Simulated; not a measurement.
# Co2F4, a composed functional: a self-consistent calculation at fixed positions

Program: an electronic-structure code (development build), plane waves with its own PAW datasets. The cell matches entry 9009073 of the Crystallography Open Database, at 1.010 times its volume per atom.

## Input

Lengths are in Å, energies in eV and positions fractional. Keys for the starting density, mixing and convergence are left out.

```yaml
crystal:
  lattice:
    - [4.710491, 0.0, 0.0]
    - [0.0, 4.710491, 0.0]
    - [0.0, 0.0, 3.190023]
  atoms:
    - { symbol: Co, position: [0.0, 0.0, 0.0], spin: 3.0 }
    - { symbol: Co, position: [0.5, 0.5, 0.5], spin: 3.0 }
    - { symbol: F, position: [0.306, 0.306, 0.0], spin: 0.0 }
    - { symbol: F, position: [0.194, 0.806, 0.5], spin: 0.0 }
    - { symbol: F, position: [0.694, 0.694, 0.0], spin: 0.0 }
    - { symbol: F, position: [0.806, 0.194, 0.5], spin: 0.0 }
kpoints:
  mp_grid: { grid: [2, 2, 3], shift: [0, 0, 0] }
magnetization:
  spin_polarized: true
scf:
  occupations: { method: cold, width: 0.1213 }
  lower_state_search: full
hamiltonian:
  pseudopotentials: { kind: paw }
  xc: { exchange: pbesol, correlation: pbesol, exx: { coeff: 0.078 } }
basis:
  ecutwfc: 420
```

## Result

The hybrid ran on the mesh above. Its free energy and density were then corrected to a 4×4×6 mesh, by adding the change that a PBEsol run showed between the two meshes.

- Free energy: -13395.1274 eV per cell, -2232.5212 eV per atom (its zero depends on the PAW datasets)
- Valence electrons: 62
- Spin: collinear
- Total spin moment of the cell: about 0.0 μB

Electrons near each atom are the smooth valence density's integral over a sphere (radii in Å: Co 1.39, F 0.96). The spheres may overlap, only waves up to 11 Å⁻¹ are summed, and the values aren't ionic charges. The spin moments are the program's own, from other spheres that don't overlap.

| Atom | Electrons | Spin moment, μB |
|---|---|---|
| Co 1 | 16.46 | -2.57 |
| Co 2 | 16.46 | 2.57 |
| F 3 | 6.73 | 0.03 |
| F 4 | 6.73 | -0.03 |
| F 5 | 6.73 | 0.03 |
| F 6 | 6.73 | -0.03 |

Long-wave Fourier components of the smooth valence density, as its integral over the cell times exp(-iG·r), in electrons:

| h k l | d, Å | Re | Im |
|---|---|---|---|
| 1 1 0 | 3.331 | 28.7 | 0.00 |
| 1 -1 0 | 3.331 | 28.7 | 0.00 |
| 0 1 1 | 2.641 | 16.2 | 0.00 |
| 0 1 -1 | 2.641 | 16.2 | 0.00 |
| 1 0 1 | 2.641 | 16.2 | 0.00 |
| 1 0 -1 | 2.641 | 16.2 | 0.00 |
| 0 2 0 | 2.355 | 7.59 | 0.00 |
| 2 0 0 | 2.355 | 7.59 | 0.00 |
| 1 1 1 | 2.304 | -16.1 | 0.00 |
| 1 1 -1 | 2.304 | -16.1 | 0.00 |
| 1 -1 1 | 2.304 | 16.1 | 0.00 |
| 1 -1 -1 | 2.304 | 16.1 | 0.00 |
| 1 2 0 | 2.107 | 10.2 | 0.00 |
| 1 -2 0 | 2.107 | -10.2 | 0.00 |

This state isn't known to be the ground state.
